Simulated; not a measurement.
# S4O16H8, a composed functional: a self-consistent calculation at fixed positions

Program: an electronic-structure code (development build), plane waves with its own PAW datasets. The cell is strained, with displaced atoms. It was generated, and needn't be a real material.

## Input

Lengths are in Å, energies in eV and positions fractional. Keys for the starting density, mixing and convergence are left out.

```yaml
crystal:
  lattice:
    - [4.151957, 7.317275, -0.198252]
    - [4.078708, -2.396556, 0.048765]
    - [-0.961986, -2.226302, -8.061311]
  atoms:
    - { symbol: S, position: [0.919228, 0.834176, 0.745544] }
    - { symbol: S, position: [0.404772, 0.338248, 0.748129] }
    - { symbol: S, position: [0.589267, 0.666037, 0.245214] }
    - { symbol: S, position: [0.085427, 0.179169, 0.239968] }
    - { symbol: O, position: [0.286832, 0.220565, 0.821926] }
    - { symbol: O, position: [0.785136, 0.697146, 0.824538] }
    - { symbol: O, position: [0.877109, 0.121228, 0.685371] }
    - { symbol: O, position: [0.383425, 0.622901, 0.682872] }
    - { symbol: O, position: [0.207982, 0.28034, 0.179863] }
    - { symbol: O, position: [0.704462, 0.791437, 0.18176] }
    - { symbol: O, position: [0.627949, 0.399971, 0.320584] }
    - { symbol: O, position: [0.124754, 0.878362, 0.325833] }
    - { symbol: O, position: [0.084566, 0.815599, 0.890661] }
    - { symbol: O, position: [0.598503, 0.311606, 0.900263] }
    - { symbol: O, position: [0.935996, 0.649853, 0.607774] }
    - { symbol: O, position: [0.436837, 0.15851, 0.605018] }
    - { symbol: O, position: [0.409786, 0.67461, 0.117388] }
    - { symbol: O, position: [0.911529, 0.180698, 0.113546] }
    - { symbol: O, position: [0.57053, 0.849033, 0.388035] }
    - { symbol: O, position: [0.060517, 0.336573, 0.389813] }
    - { symbol: H, position: [0.16462, 0.948291, 0.86061] }
    - { symbol: H, position: [0.672938, 0.4468, 0.86962] }
    - { symbol: H, position: [0.925626, 0.439896, 0.639569] }
    - { symbol: H, position: [0.428906, 0.95819, 0.625431] }
    - { symbol: H, position: [0.321702, 0.559592, 0.129683] }
    - { symbol: H, position: [0.83114, 0.052542, 0.139327] }
    - { symbol: H, position: [0.572422, 0.044725, 0.363567] }
    - { symbol: H, position: [0.060896, 0.545674, 0.361399] }
kpoints:
  mp_grid: { grid: [3, 4, 3], shift: [0.0, 0.0, 0.0] }
magnetization:
  spin_polarized: false
scf:
  occupations: { method: gaussian, width: 0.028 }
  lower_state_search: "off"
hamiltonian:
  pseudopotentials: { kind: paw }
  xc:
    exchange: { pbe: { weight: 1.0, kappa: 0.953, mu: 0.2501 } }
    correlation: pbe
basis:
  ecutwfc: 420
```

## Result

- Free energy: -12879.3763 eV per cell, -459.9777 eV per atom (its zero depends on the PAW datasets)
- Energy extrapolated to zero smearing: -12879.3763 eV per cell
- Valence electrons: 128
- k-points at the start of the run: 19
- Spin: not polarised

Electrons near each atom are the smooth valence density's integral over a sphere (radii in Å: S 1.32, O 0.95, H 0.66). The spheres may overlap, only waves up to 11 Å⁻¹ are summed, and the values aren't ionic charges.

| Atom | Electrons |
|---|---|
| S 1 | 9.18 |
| S 2 | 9.27 |
| S 3 | 10.46 |
| S 4 | 9.77 |
| O 5 | 6.00 |
| O 6 | 5.77 |
| O 7 | 5.93 |
| O 8 | 5.95 |
| O 9 | 6.11 |
| O 10 | 6.12 |
| O 11 | 6.04 |
| O 12 | 5.78 |
| O 13 | 5.96 |
| O 14 | 5.82 |
| O 15 | 6.03 |
| O 16 | 6.00 |
| O 17 | 6.01 |
| O 18 | 6.01 |
| O 19 | 6.09 |
| O 20 | 6.01 |
| H 21 | 0.99 |
| H 22 | 1.07 |
| H 23 | 0.88 |
| H 24 | 1.05 |
| H 25 | 1.11 |
| H 26 | 1.03 |
| H 27 | 1.10 |
| H 28 | 0.94 |

Long-wave Fourier components of the smooth valence density, as its integral over the cell times exp(-iG·r), in electrons:

| h k l | d, Å | Re | Im |
|---|---|---|---|
| 0 0 1 | 8.118 | 0.39 | -0.84 |
| 1 0 0 | 8.117 | 0.50 | 0.85 |
| 1 0 -1 | 6.688 | -0.27 | -0.26 |
| 1 0 1 | 5.106 | 0.33 | 0.76 |
| 0 1 0 | 4.729 | -1.09 | -0.24 |
| 0 1 1 | 4.127 | -0.07 | -1.06 |
| 1 -1 0 | 4.102 | 22.5 | 0.65 |
| 1 0 -2 | 4.087 | 0.55 | -0.42 |
| 2 0 -1 | 4.086 | 22.8 | -0.57 |
| 1 1 0 | 4.071 | -0.40 | -1.77 |
| 0 0 2 | 4.059 | -31.9 | 0.14 |
| 2 0 0 | 4.059 | 11.3 | -1.27 |
| 0 1 -1 | 4.047 | -0.72 | -0.14 |
| 1 -1 -1 | 3.909 | -13.8 | 0.89 |

This state isn't known to be the ground state.
